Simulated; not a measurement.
# Ge2CeRhIr, PBE: a self-consistent calculation at fixed positions

Program: an electronic-structure code (development build), plane waves with its own PAW datasets. The cell is a crystal's, with a point defect. It was generated, and needn't be a real material.

## Input

Lengths are in Å, energies in eV and positions fractional. Keys for the starting density, mixing and convergence are left out.

```yaml
crystal:
  lattice:
    - [0.053357, 4.313288, 0.041813]
    - [4.125079, 0.053357, 0.096146]
    - [1.970101, 2.13152, -5.236155]
  atoms:
    - { symbol: Ge, position: [0.404653, 0.397386, 0.233861] }
    - { symbol: Ge, position: [0.660595, 0.651054, 0.750749] }
    - { symbol: Ce, position: [0.999607, 0.953217, 0.022398] }
    - { symbol: Rh, position: [0.701382, 0.239553, 0.519382] }
    - { symbol: Ir, position: [0.257727, 0.737168, 0.500866] }
kpoints:
  mp_grid: { grid: [5, 5, 4], shift: [0.5, 0.5, 0.0] }
magnetization:
  spin_polarized: false
scf:
  occupations: { method: fermi_dirac }
  lower_state_search: "off"
hamiltonian:
  pseudopotentials: { kind: paw }
  xc: pbe
basis:
  ecutwfc: 420
```

## Result

- Free energy: -33507.1001 eV per cell, -6701.4200 eV per atom (its zero depends on the PAW datasets)
- Energy extrapolated to zero smearing: -33506.9806 eV per cell
- Valence electrons: 74
- k-points at the start of the run: 51
- Spin: not polarised

Electrons near each atom are the smooth valence density's integral over a sphere (radii in Å: Ge 1.40, Ce 1.40, Rh 1.40, Ir 1.40). The spheres may overlap, only waves up to 11 Å⁻¹ are summed, and the values aren't ionic charges.

| Atom | Electrons |
|---|---|
| Ge 1 | 13.36 |
| Ge 2 | 13.40 |
| Ce 3 | 9.31 |
| Rh 4 | 16.37 |
| Ir 5 | 16.08 |

Long-wave Fourier components of the smooth valence density, as its integral over the cell times exp(-iG·r), in electrons:

| h k l | d, Å | Re | Im |
|---|---|---|---|
| 0 0 1 | 5.300 | -18.9 | 0.71 |
| 1 0 0 | 4.020 | -12.9 | 3.08 |
| 1 0 1 | 3.968 | -6.89 | 1.37 |
| 0 1 0 | 3.901 | -9.08 | 3.70 |
| 0 1 1 | 3.783 | -8.35 | 3.28 |
| 1 1 1 | 3.017 | 2.43 | -8.14 |
| 1 -1 0 | 2.943 | 3.30 | -3.52 |
| 1 0 -1 | 2.758 | 20.5 | -2.52 |
| 0 1 -1 | 2.745 | 14.5 | -0.13 |
| 1 0 2 | 2.708 | 13.5 | -1.37 |
| 1 1 0 | 2.675 | 20.7 | 5.07 |
| 0 0 2 | 2.650 | 3.42 | -5.10 |
| 0 1 2 | 2.624 | 12.2 | -1.30 |
| 1 -1 1 | 2.595 | 21.8 | -1.46 |

This state isn't known to be the ground state.
